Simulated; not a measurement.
# CeCl, LDA with spin-orbit coupling: a self-consistent calculation at fixed positions

Program: an electronic-structure code (development build), plane waves with its own PAW datasets. The cell is a known structure type with other elements put in, then strained and with its atoms displaced. It was generated, and needn't be a real material.

## Input

Lengths are in Å, energies in eV and positions fractional. Keys for the starting density, mixing and convergence are left out.

```yaml
crystal:
  lattice:
    - [4.69539, -0.018686, -0.008978]
    - [-0.018686, 4.68805, -0.001847]
    - [-0.008978, -0.001847, 4.684788]
  atoms:
    - { symbol: Ce, position: [0.994006, 0.995966, 0.994753], spin: 1, spin_axis: [-0.00192, -0.00039, 1.0] }
    - { symbol: Cl, position: [0.543598, 0.513177, 0.502851] }
kpoints:
  mp_grid: { grid: [4, 4, 4], shift: [0.0, 0.0, 0.0] }
magnetization:
  noncollinear: true
  spin_orbit: true
scf:
  occupations: { method: fermi_dirac }
hamiltonian:
  pseudopotentials: { kind: paw_fr }
  xc: lda
basis:
  ecutwfc: 420
```

## Result

- Free energy: -7446.6603 eV per cell, -3723.3301 eV per atom (its zero depends on the PAW datasets)
- Energy extrapolated to zero smearing: -7446.4675 eV per cell
- Valence electrons: 19
- k-points at the start of the run: 64
- Spin: spinor wavefunctions
- Total spin moment of the cell: about (0.0, 0.0, 2.3) μB

Electrons near each atom are the smooth valence density's integral over a sphere (radii in Å: Ce 1.40, Cl 1.28). The spheres may overlap, only waves up to 11 Å⁻¹ are summed, and the values aren't ionic charges. The spin moments are the program's own, under a smooth weight round each atom that overlaps its neighbours', so an atom can show some of a neighbour's spin and they needn't add up to the total.

| Atom | Electrons | Spin moment (x, y, z), μB |
|---|---|---|
| Ce 1 | 9.21 | 0.02, 0.01, 1.43 |
| Cl 2 | 6.05 | 0.00, 0.00, 0.01 |

Long-wave Fourier components of the smooth valence density, as its integral over the cell times exp(-iG·r), in electrons:

| h k l | d, Å | Re | Im |
|---|---|---|---|
| 1 0 0 | 4.695 | 2.41 | 1.75 |
| 0 1 0 | 4.688 | 2.23 | 0.64 |
| 0 0 1 | 4.685 | 2.21 | 0.35 |
| 1 -1 0 | 3.331 | 9.36 | -0.70 |
| 1 0 -1 | 3.323 | 9.27 | -0.99 |
| 0 1 -1 | 3.315 | 9.37 | -0.30 |
| 0 1 1 | 3.312 | 9.35 | -0.09 |
| 1 0 1 | 3.310 | 9.18 | -0.77 |
| 1 1 0 | 3.304 | 9.08 | -1.05 |
| 1 -1 -1 | 2.717 | 1.09 | 0.42 |
| 1 -1 1 | 2.712 | 1.10 | 0.79 |
| 1 1 -1 | 2.704 | 1.21 | 1.09 |
| 1 1 1 | 2.696 | 1.22 | 1.44 |
| 2 0 0 | 2.348 | 4.87 | -0.91 |

This state isn't known to be the ground state. An open f shell has many self-consistent states, and a run often ends in a higher one.
